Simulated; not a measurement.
# Sb2V6, r2SCAN: a self-consistent calculation at fixed positions

Program: an electronic-structure code (development build), plane waves with its own PAW datasets. The cell matches entry 1538993 of the Crystallography Open Database, at 1.046 times its volume per atom.

## Input

Lengths are in Å, energies in eV and positions fractional. Keys for the starting density, mixing and convergence are left out.

```yaml
crystal:
  lattice:
    - [5.01436408, 0.0, 0.0]
    - [0.0, 5.01436408, 0.0]
    - [0.0, 0.0, 5.01436408]
  atoms:
    - { symbol: Sb, position: [0.0, 0.0, 0.0] }
    - { symbol: Sb, position: [0.5, 0.5, 0.5] }
    - { symbol: V, position: [0.25, 0.0, 0.5] }
    - { symbol: V, position: [0.5, 0.75, 0.0] }
    - { symbol: V, position: [0.75, 0.0, 0.5] }
    - { symbol: V, position: [0.5, 0.25, 0.0] }
    - { symbol: V, position: [0.0, 0.5, 0.75] }
    - { symbol: V, position: [0.0, 0.5, 0.25] }
kpoints:
  mp_grid: { grid: [4, 4, 4], shift: [0.5, 0.5, 0.5] }
magnetization:
  spin_polarized: false
scf:
  occupations: { method: fermi_dirac, width: 0.1195 }
  lower_state_search: "off"
hamiltonian:
  pseudopotentials: { kind: paw }
  xc: r2scan
basis:
  ecutwfc: 500
```

## Result

- Free energy: -30502.7136 eV per cell, -3812.8392 eV per atom (its zero depends on the PAW datasets)
- Energy extrapolated to zero smearing: -30502.6011 eV per cell
- Valence electrons: 108
- k-points at the start of the run: 4
- Spin: not polarised

Electrons near each atom are the smooth valence density's integral over a sphere (radii in Å: Sb 1.40, V 1.40). The spheres may overlap, only waves up to 11 Å⁻¹ are summed, and the values aren't ionic charges.

| Atom | Electrons |
|---|---|
| Sb 1 | 13.46 |
| Sb 2 | 13.46 |
| V 3 | 12.26 |
| V 4 | 12.26 |
| V 5 | 12.26 |
| V 6 | 12.26 |
| V 7 | 12.26 |
| V 8 | 12.26 |

Long-wave Fourier components of the smooth valence density, as its integral over the cell times exp(-iG·r), in electrons:

| h k l | d, Å | Re | Im |
|---|---|---|---|
| 0 1 1 | 3.546 | 1.40 | 0.00 |
| 0 1 -1 | 3.546 | 1.40 | 0.00 |
| 1 0 1 | 3.546 | 1.40 | 0.00 |
| 1 0 -1 | 3.546 | 1.40 | 0.00 |
| 1 1 0 | 3.546 | 1.40 | 0.00 |
| 1 -1 0 | 3.546 | 1.40 | 0.00 |
| 0 0 2 | 2.507 | 29.6 | 0.00 |
| 0 2 0 | 2.507 | 29.6 | 0.00 |
| 2 0 0 | 2.507 | 29.6 | 0.00 |
| 0 1 2 | 2.243 | 25.5 | 0.00 |
| 0 1 -2 | 2.243 | 25.5 | 0.00 |
| 0 2 1 | 2.243 | -25.5 | 0.00 |
| 0 2 -1 | 2.243 | -25.5 | 0.00 |
| 1 0 2 | 2.243 | -25.5 | 0.00 |

This state isn't known to be the ground state.
